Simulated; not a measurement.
# Si6Sc10, a composed functional: a self-consistent calculation at fixed positions

Program: an electronic-structure code (development build), plane waves with its own PAW datasets. The cell is a known structure type with other elements put in, at an estimated volume, with no exact symmetry. It was generated, and needn't be a real material.

## Input

Lengths are in Å, energies in eV and positions fractional. Keys for the starting density, mixing and convergence are left out.

```yaml
crystal:
  lattice:
    - [-0.0622403, 6.63972863, 0.04879991]
    - [6.82747575, -0.0622403, -0.02819693]
    - [3.40811966, 3.24460897, -6.22703004]
  atoms:
    - { symbol: Si, position: [0.256577, 0.262737, 0.500028] }
    - { symbol: Si, position: [0.758633, 0.735509, 0.501018] }
    - { symbol: Sc, position: [0.817186, 0.324869, 0.685594] }
    - { symbol: Sc, position: [0.307584, 0.480087, 0.696361] }
    - { symbol: Sc, position: [0.465782, 0.981266, 0.706055] }
    - { symbol: Sc, position: [0.972616, 0.817231, 0.701504] }
    - { symbol: Sc, position: [0.678278, 0.518996, 0.29628] }
    - { symbol: Sc, position: [0.191702, 0.692827, 0.301855] }
    - { symbol: Sc, position: [0.020705, 0.182601, 0.30367] }
    - { symbol: Sc, position: [0.508026, 0.002445, 0.309656] }
    - { symbol: Sc, position: [0.008324, 0.012928, 0.976457] }
    - { symbol: Sc, position: [0.512424, 0.507605, 0.992621] }
    - { symbol: Si, position: [0.873577, 0.368039, 0.005078] }
    - { symbol: Si, position: [0.372218, 0.129768, 0.004684] }
    - { symbol: Si, position: [0.132445, 0.613552, 0.001646] }
    - { symbol: Si, position: [0.621225, 0.879628, 0.000728] }
kpoints:
  mp_grid: { grid: [3, 3, 3], shift: [0.5, 0.0, 0.0] }
magnetization:
  spin_polarized: false
scf:
  occupations: { method: fermi_dirac, width: 0.0101 }
  lower_state_search: "off"
hamiltonian:
  pseudopotentials: { kind: paw }
  xc: { exchange: r2scan, correlation: pbesol }
basis:
  ecutwfc: 500
```

## Result

- Free energy: -25298.8276 eV per cell, -1581.1767 eV per atom (its zero depends on the PAW datasets)
- Energy extrapolated to zero smearing: -25298.8240 eV per cell
- Valence electrons: 134
- k-points at the start of the run: 14
- Spin: not polarised

Electrons near each atom are the smooth valence density's integral over a sphere (radii in Å: Si 1.40, Sc 1.40). The spheres may overlap, only waves up to 11 Å⁻¹ are summed, and the values aren't ionic charges.

| Atom | Electrons |
|---|---|
| Si 1 | 3.63 |
| Si 2 | 3.57 |
| Sc 3 | 9.66 |
| Sc 4 | 9.69 |
| Sc 5 | 9.66 |
| Sc 6 | 9.66 |
| Sc 7 | 9.66 |
| Sc 8 | 9.69 |
| Sc 9 | 9.64 |
| Sc 10 | 9.64 |
| Sc 11 | 9.74 |
| Sc 12 | 9.77 |
| Si 13 | 3.79 |
| Si 14 | 3.79 |
| Si 15 | 3.77 |
| Si 16 | 3.82 |

Long-wave Fourier components of the smooth valence density, as its integral over the cell times exp(-iG·r), in electrons:

| h k l | d, Å | Re | Im |
|---|---|---|---|
| 0 0 1 | 6.237 | 0.37 | 1.61 |
| 0 1 1 | 6.009 | 1.18 | 0.45 |
| 0 1 0 | 5.968 | -0.42 | 0.66 |
| 1 0 0 | 5.895 | -0.28 | -1.60 |
| 1 0 1 | 5.826 | -0.59 | 2.28 |
| 1 -1 0 | 4.803 | 0.67 | -0.35 |
| 1 1 1 | 4.716 | -1.41 | -1.59 |
| 1 -1 -1 | 3.835 | 11.9 | -1.14 |
| 1 -1 1 | 3.776 | 13.6 | 1.45 |
| 1 1 0 | 3.770 | 11.5 | -4.33 |
| 1 1 2 | 3.753 | 12.9 | 2.21 |
| 0 1 2 | 3.564 | -2.32 | 1.86 |
| 1 0 -1 | 3.547 | -0.29 | -1.30 |
| 0 1 -1 | 3.538 | -0.31 | -0.45 |

This state isn't known to be the ground state.
